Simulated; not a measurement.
# Sn2Zn2P4, PBE: a self-consistent calculation at fixed positions

Program: an electronic-structure code (development build), plane waves with its own PAW datasets. The cell is a known structure type with other elements put in, at an estimated volume. It was generated, and needn't be a real material.

## Input

Lengths are in Å, energies in eV and positions fractional. Keys for the starting density, mixing and convergence are left out.

```yaml
crystal:
  lattice:
    - [0.0, 5.618763, 0.0]
    - [5.618763, 0.0, 0.0]
    - [2.809382, 2.809382, -5.536437]
  atoms:
    - { symbol: Sn, position: [0.5, 0.5, 0.0] }
    - { symbol: Sn, position: [0.25, 0.75, 0.5] }
    - { symbol: Zn, position: [0.0, 0.0, 0.0] }
    - { symbol: Zn, position: [0.75, 0.25, 0.5] }
    - { symbol: P, position: [0.375, 0.389, 0.75] }
    - { symbol: P, position: [0.611, 0.125, 0.25] }
    - { symbol: P, position: [0.875, 0.861, 0.75] }
    - { symbol: P, position: [0.139, 0.625, 0.25] }
kpoints:
  mp_grid: { grid: [4, 4, 3], shift: [0.0, 0.0, 0.0] }
magnetization:
  spin_polarized: false
scf:
  occupations: { method: fermi_dirac }
  lower_state_search: "off"
hamiltonian:
  pseudopotentials: { kind: paw }
  xc: pbe
basis:
  ecutwfc: 420
```

## Result

- Free energy: -21709.6536 eV per cell, -2713.7067 eV per atom (its zero depends on the PAW datasets)
- Energy extrapolated to zero smearing: -21709.6535 eV per cell
- Valence electrons: 72
- k-points at the start of the run: 17
- Spin: not polarised

Electrons near each atom are the smooth valence density's integral over a sphere (radii in Å: Sn 1.40, Zn 1.40, P 1.39). The spheres may overlap, only waves up to 11 Å⁻¹ are summed, and the values aren't ionic charges.

| Atom | Electrons |
|---|---|
| Sn 1 | 12.63 |
| Sn 2 | 12.63 |
| Zn 3 | 11.27 |
| Zn 4 | 11.27 |
| P 5 | 4.76 |
| P 6 | 4.76 |
| P 7 | 4.76 |
| P 8 | 4.76 |

Long-wave Fourier components of the smooth valence density, as its integral over the cell times exp(-iG·r), in electrons:

| h k l | d, Å | Re | Im |
|---|---|---|---|
| 0 1 0 | 5.011 | -1.19 | 1.19 |
| 0 1 1 | 5.011 | -1.19 | -1.19 |
| 1 0 0 | 5.011 | -1.19 | -1.19 |
| 1 0 1 | 5.011 | -1.19 | 1.19 |
| 1 -1 -1 | 3.228 | 34.8 | -8.48 |
| 1 1 0 | 3.228 | 34.8 | 8.48 |
| 1 1 2 | 3.228 | 34.8 | -8.48 |
| 1 -1 1 | 3.228 | 34.8 | 8.48 |
| 1 0 -1 | 3.085 | 0.52 | -0.52 |
| 0 1 2 | 3.085 | 0.52 | -0.52 |
| 0 1 -1 | 3.085 | 0.52 | 0.52 |
| 1 0 2 | 3.085 | 0.52 | 0.52 |
| 0 2 1 | 2.809 | 25.5 | 0.00 |
| 2 0 1 | 2.809 | 25.5 | 0.00 |

This state isn't known to be the ground state.
